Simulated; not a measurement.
# La, PBE: a self-consistent calculation at fixed positions

Program: an electronic-structure code (development build), plane waves with its own PAW datasets. The system is an isolated atom, molecule or cluster in a periodic box.

## Input

Lengths are in Å, energies in eV and positions fractional. Keys for the starting density, mixing and convergence are left out.

```yaml
crystal:
  lattice:
    - [7.572826, 0.0, 0.0]
    - [0.0, 7.572826, 0.0]
    - [0.0, 0.0, 7.572826]
  atoms:
    - { symbol: La, position: [0.5, 0.5, 0.5], spin: 1.0 }
kpoints:
  mp_grid: { grid: [1, 1, 1], shift: [0.0, 0.0, 0.0] }
magnetization:
  spin_polarized: true
scf:
  occupations: { method: fermi_dirac }
hamiltonian:
  pseudopotentials: { kind: paw }
  xc: pbe
basis:
  ecutwfc: 420
```

## Result

- Free energy: -6246.5910 eV per cell, -6246.5910 eV per atom (its zero depends on the PAW datasets)
- Energy extrapolated to zero smearing: -6246.4931 eV per cell
- Valence electrons: 11
- k-points at the start of the run: 1 (the crystal's symmetry wasn't imposed)
- Spin: collinear
- Total spin moment of the cell: about 0.9 μB

Electrons near each atom are the smooth valence density's integral over a sphere (radii in Å: La 1.40). The spheres may overlap, only waves up to 11 Å⁻¹ are summed, and the values aren't ionic charges. The spin moments are the program's own, from other spheres that don't overlap.

| Atom | Electrons | Spin moment, μB |
|---|---|---|
| La 1 | 8.08 | 0.89 |

Long-wave Fourier components of the smooth valence density, as its integral over the cell times exp(-iG·r), in electrons:

| h k l | d, Å | Re | Im |
|---|---|---|---|
| 0 0 1 | 7.573 | -8.82 | 0.00 |
| 0 1 0 | 7.573 | -8.79 | 0.00 |
| 1 0 0 | 7.573 | -8.82 | 0.00 |
| 0 1 1 | 5.355 | 7.35 | 0.00 |
| 0 1 -1 | 5.355 | 7.35 | 0.00 |
| 1 0 1 | 5.355 | 7.32 | 0.00 |
| 1 0 -1 | 5.355 | 7.32 | 0.00 |
| 1 1 0 | 5.355 | 7.35 | 0.00 |
| 1 -1 0 | 5.355 | 7.35 | 0.00 |
| 1 1 1 | 4.372 | -6.26 | 0.00 |
| 1 1 -1 | 4.372 | -6.26 | 0.00 |
| 1 -1 1 | 4.372 | -6.26 | 0.00 |
| 1 -1 -1 | 4.372 | -6.26 | 0.00 |
| 0 0 2 | 3.786 | 5.64 | 0.00 |

This state isn't known to be the ground state.
